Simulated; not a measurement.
# ClEr, a composed functional: a self-consistent calculation at fixed positions

Program: an electronic-structure code (development build), plane waves with its own PAW datasets. The cell is a known structure type with other elements put in, then strained and with its atoms displaced. It was generated, and needn't be a real material.

## Input

Lengths are in Å, energies in eV and positions fractional. Keys for the starting density, mixing and convergence are left out.

```yaml
crystal:
  lattice:
    - [3.763443, 0.040622, 0.033166]
    - [0.040622, 3.949341, 0.063198]
    - [0.033166, 0.063198, 3.816589]
  atoms:
    - { symbol: Cl, position: [0.016985, 0.978212, 0.019804] }
    - { symbol: Er, position: [0.501559, 0.505642, 0.540656] }
kpoints:
  mp_grid: { grid: [5, 5, 5], shift: [0.5, 0.0, 0.0] }
magnetization:
  spin_polarized: false
scf:
  occupations: { method: fermi_dirac }
  lower_state_search: "off"
hamiltonian:
  pseudopotentials: { kind: paw }
  xc: { exchange: { pbe: 0.57, b88: 0.43 }, correlation: lda }
basis:
  ecutwfc: 420
```

## Result

- Free energy: -13281.0549 eV per cell, -6640.5274 eV per atom (its zero depends on the PAW datasets)
- Energy extrapolated to zero smearing: -13280.7828 eV per cell
- Valence electrons: 29
- k-points at the start of the run: 63
- Spin: not polarised

Electrons near each atom are the smooth valence density's integral over a sphere (radii in Å: Cl 1.28, Er 1.40). The spheres may overlap, only waves up to 11 Å⁻¹ are summed, and the values aren't ionic charges.

| Atom | Electrons |
|---|---|
| Cl 1 | 6.23 |
| Er 2 | 20.02 |

Long-wave Fourier components of the smooth valence density, as its integral over the cell times exp(-iG·r), in electrons:

| h k l | d, Å | Re | Im |
|---|---|---|---|
| 0 1 0 | 3.947 | -12.2 | 1.26 |
| 0 0 1 | 3.815 | -11.5 | 3.64 |
| 1 0 0 | 3.762 | -12.0 | -0.33 |
| 0 1 1 | 2.788 | 16.6 | -3.98 |
| 1 1 0 | 2.752 | 17.0 | -0.54 |
| 1 0 1 | 2.702 | 16.1 | -4.27 |
| 0 1 -1 | 2.700 | 16.3 | 3.77 |
| 1 -1 0 | 2.696 | 16.6 | -0.38 |
| 1 0 -1 | 2.656 | 16.0 | 3.34 |
| 1 1 1 | 2.270 | -9.31 | 3.33 |
| 1 -1 -1 | 2.212 | -9.26 | -3.45 |
| 1 1 -1 | 2.196 | -9.43 | -2.12 |
| 1 -1 1 | 2.191 | -9.46 | 1.95 |
| 0 2 0 | 1.974 | 11.6 | -0.36 |

This state isn't known to be the ground state.
